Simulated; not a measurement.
# Sr4Mg8, PBE: a self-consistent calculation at fixed positions

Program: an electronic-structure code (development build), plane waves with its own PAW datasets. The cell is strained, with displaced atoms. It was generated, and needn't be a real material.

## Input

Lengths are in Å, energies in eV and positions fractional. Keys for the starting density, mixing and convergence are left out.

```yaml
crystal:
  lattice:
    - [6.570178, 0.073354, -0.201136]
    - [-3.221562, 5.656978, 0.11355]
    - [-0.324216, 0.024164, 10.444778]
  atoms:
    - { symbol: Sr, position: [0.321058, 0.633851, 0.090791] }
    - { symbol: Sr, position: [0.684107, 0.347481, 0.580594] }
    - { symbol: Sr, position: [0.365051, 0.64991, 0.437742] }
    - { symbol: Sr, position: [0.677165, 0.418751, 0.919303] }
    - { symbol: Mg, position: [0.990439, 0.024557, 0.000595] }
    - { symbol: Mg, position: [0.064056, 0.026768, 0.489666] }
    - { symbol: Mg, position: [0.800567, 0.670205, 0.255795] }
    - { symbol: Mg, position: [0.212629, 0.873046, 0.763186] }
    - { symbol: Mg, position: [0.320274, 0.195355, 0.259774] }
    - { symbol: Mg, position: [0.179118, 0.334637, 0.723571] }
    - { symbol: Mg, position: [0.86788, 0.159611, 0.244263] }
    - { symbol: Mg, position: [0.712956, 0.849989, 0.750947] }
kpoints:
  mp_grid: { grid: [3, 3, 2], shift: [0.0, 0.0, 0.0] }
magnetization:
  spin_polarized: false
scf:
  occupations: { method: fermi_dirac }
  lower_state_search: "off"
hamiltonian:
  pseudopotentials: { kind: paw }
  xc: pbe
basis:
  ecutwfc: 420
```

## Result

- Free energy: -29567.3160 eV per cell, -2463.9430 eV per atom (its zero depends on the PAW datasets)
- Energy extrapolated to zero smearing: -29567.1693 eV per cell
- Valence electrons: 120
- k-points at the start of the run: 10
- Spin: not polarised

Electrons near each atom are the smooth valence density's integral over a sphere (radii in Å: Sr 1.40, Mg 1.40). The spheres may overlap, only waves up to 11 Å⁻¹ are summed, and the values aren't ionic charges.

| Atom | Electrons |
|---|---|
| Sr 1 | 8.01 |
| Sr 2 | 8.01 |
| Sr 3 | 8.01 |
| Sr 4 | 8.02 |
| Mg 5 | 8.82 |
| Mg 6 | 8.85 |
| Mg 7 | 8.84 |
| Mg 8 | 8.79 |
| Mg 9 | 8.88 |
| Mg 10 | 8.84 |
| Mg 11 | 8.85 |
| Mg 12 | 8.84 |

Long-wave Fourier components of the smooth valence density, as its integral over the cell times exp(-iG·r), in electrons:

| h k l | d, Å | Re | Im |
|---|---|---|---|
| 0 0 1 | 10.430 | -2.08 | -0.34 |
| 1 0 0 | 5.740 | 10.9 | -2.76 |
| 0 1 0 | 5.692 | 7.16 | -3.13 |
| 1 -1 0 | 5.629 | 24.3 | 2.57 |
| 0 0 2 | 5.215 | -18.1 | -0.66 |
| 1 0 -1 | 5.141 | -0.12 | 5.56 |
| 1 -1 -1 | 5.073 | -2.00 | 5.64 |
| 0 1 1 | 5.009 | -4.60 | 4.99 |
| 0 1 -1 | 4.985 | 3.55 | 1.12 |
| 1 0 1 | 4.923 | 4.47 | 3.22 |
| 1 -1 1 | 4.842 | 2.30 | -3.17 |
| 1 0 -2 | 3.962 | 2.59 | -0.69 |
| 1 -1 -2 | 3.936 | -9.14 | -5.11 |
| 0 1 2 | 3.856 | -6.57 | 2.82 |

This state isn't known to be the ground state.
